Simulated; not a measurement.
# SnSe, HSE06: a self-consistent calculation at fixed positions

Program: an electronic-structure code (development build), plane waves with its own PAW datasets. The cell matches entry 9008725 of the Crystallography Open Database, at 1.023 times its volume per atom.

## Input

Lengths are in Å, energies in eV and positions fractional. Keys for the starting density, mixing and convergence are left out.

```yaml
crystal:
  lattice:
    - [0.0, 3.033135, 3.033135]
    - [3.033135, 0.0, 3.033135]
    - [3.033135, 3.033135, 0.0]
  atoms:
    - { symbol: Sn, position: [0.0, 0.0, 0.0] }
    - { symbol: Se, position: [0.5, 0.5, 0.5] }
kpoints:
  mp_grid: { grid: [3, 3, 3], shift: [0, 0, 0] }
magnetization:
  spin_polarized: false
scf:
  occupations: { method: fermi_dirac, width: 0.0107 }
hamiltonian:
  pseudopotentials: { kind: paw }
  xc: hse06
basis:
  ecutwfc: 420
```

## Result

The hybrid ran on the mesh above. Its free energy and density were then corrected to a 5×5×5 mesh, by adding the change that a PBE run showed between the two meshes.

- Free energy: -11499.6687 eV per cell, -5749.8344 eV per atom (its zero depends on the PAW datasets)
- Valence electrons: 30
- k-points at the start of the run: 4
- Spin: not polarised

Electrons near each atom are the smooth valence density's integral over a sphere (radii in Å: Sn 1.40, Se 1.40). The spheres may overlap, only waves up to 11 Å⁻¹ are summed, and the values aren't ionic charges.

| Atom | Electrons |
|---|---|
| Sn 1 | 11.94 |
| Se 2 | 14.94 |

Long-wave Fourier components of the smooth valence density, as its integral over the cell times exp(-iG·r), in electrons:

| h k l | d, Å | Re | Im |
|---|---|---|---|
| 0 0 1 | 3.502 | -2.84 | 0.00 |
| 0 1 0 | 3.502 | -2.84 | 0.00 |
| 1 0 0 | 3.502 | -2.84 | 0.00 |
| 1 1 1 | 3.502 | -2.84 | 0.00 |
| 0 1 1 | 3.033 | 19.1 | 0.00 |
| 1 0 1 | 3.033 | 19.1 | 0.00 |
| 1 1 0 | 3.033 | 19.1 | 0.00 |
| 0 1 -1 | 2.145 | 14.0 | 0.00 |
| 1 0 -1 | 2.145 | 14.0 | 0.00 |
| 1 1 2 | 2.145 | 14.0 | 0.00 |
| 1 2 1 | 2.145 | 14.0 | 0.00 |
| 1 -1 0 | 2.145 | 14.0 | 0.00 |
| 2 1 1 | 2.145 | 14.0 | 0.00 |
| 0 1 2 | 1.829 | -2.39 | 0.00 |

This state isn't known to be the ground state.
